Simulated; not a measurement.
# BaNiLa2O5, PBE: a self-consistent calculation at fixed positions

Program: an electronic-structure code (development build), plane waves with its own PAW datasets. The cell is disordered. It was generated, and needn't be a real material.

## Input

Lengths are in Å, energies in eV and positions fractional. Keys for the starting density, mixing and convergence are left out.

```yaml
crystal:
  lattice:
    - [6.084784, -0.06027, -0.130882]
    - [-0.367277, 5.231798, 1.388103]
    - [0.023399, -0.276347, 4.731364]
  atoms:
    - { symbol: Ba, position: [0.572627, 0.327398, 0.044535] }
    - { symbol: Ni, position: [0.151915, 0.55782, 0.060854] }
    - { symbol: La, position: [0.013621, 0.272521, 0.622712] }
    - { symbol: La, position: [0.707893, 0.773214, 0.451054] }
    - { symbol: O, position: [0.974886, 0.106045, 0.158542] }
    - { symbol: O, position: [0.372686, 0.968464, 0.602399] }
    - { symbol: O, position: [0.120232, 0.809614, 0.604482] }
    - { symbol: O, position: [0.230372, 0.060819, 0.294117] }
    - { symbol: O, position: [0.422539, 0.286154, 0.550197] }
kpoints:
  mp_grid: { grid: [3, 4, 4], shift: [0.0, 0.5, 0.5] }
magnetization:
  spin_polarized: false
scf:
  occupations: { method: fermi_dirac }
  lower_state_search: "off"
hamiltonian:
  pseudopotentials: { kind: paw }
  xc: pbe
basis:
  ecutwfc: 420
```

## Result

- Free energy: -27116.8965 eV per cell, -3012.9885 eV per atom (its zero depends on the PAW datasets)
- Energy extrapolated to zero smearing: -27116.7899 eV per cell
- Valence electrons: 80
- k-points at the start of the run: 24
- Spin: not polarised

Electrons near each atom are the smooth valence density's integral over a sphere (radii in Å: Ba 1.40, Ni 1.38, La 1.40, O 0.95). The spheres may overlap, only waves up to 11 Å⁻¹ are summed, and the values aren't ionic charges.

| Atom | Electrons |
|---|---|
| Ba 1 | 7.54 |
| Ni 2 | 17.22 |
| La 3 | 8.30 |
| La 4 | 8.29 |
| O 5 | 5.58 |
| O 6 | 5.50 |
| O 7 | 5.49 |
| O 8 | 5.52 |
| O 9 | 5.58 |

Long-wave Fourier components of the smooth valence density, as its integral over the cell times exp(-iG·r), in electrons:

| h k l | d, Å | Re | Im |
|---|---|---|---|
| 1 0 0 | 6.066 | 10.6 | -18.3 |
| 0 1 0 | 5.299 | -3.01 | -4.82 |
| 0 0 1 | 4.645 | -2.79 | -6.39 |
| 1 -1 0 | 4.162 | -4.04 | -0.42 |
| 0 1 1 | 3.897 | -18.7 | -0.64 |
| 1 1 0 | 3.839 | -3.00 | 7.09 |
| 1 0 1 | 3.689 | 6.69 | -8.22 |
| 1 0 -1 | 3.687 | 9.00 | -0.80 |
| 1 -1 -1 | 3.371 | -15.8 | 14.4 |
| 1 1 1 | 3.194 | 9.04 | 14.9 |
| 0 1 -1 | 3.193 | -16.5 | -1.55 |
| 2 0 0 | 3.033 | 0.97 | -14.4 |
| 1 -1 1 | 2.885 | -7.39 | 6.93 |
| 1 1 -1 | 2.770 | 3.47 | 14.0 |

This state isn't known to be the ground state.
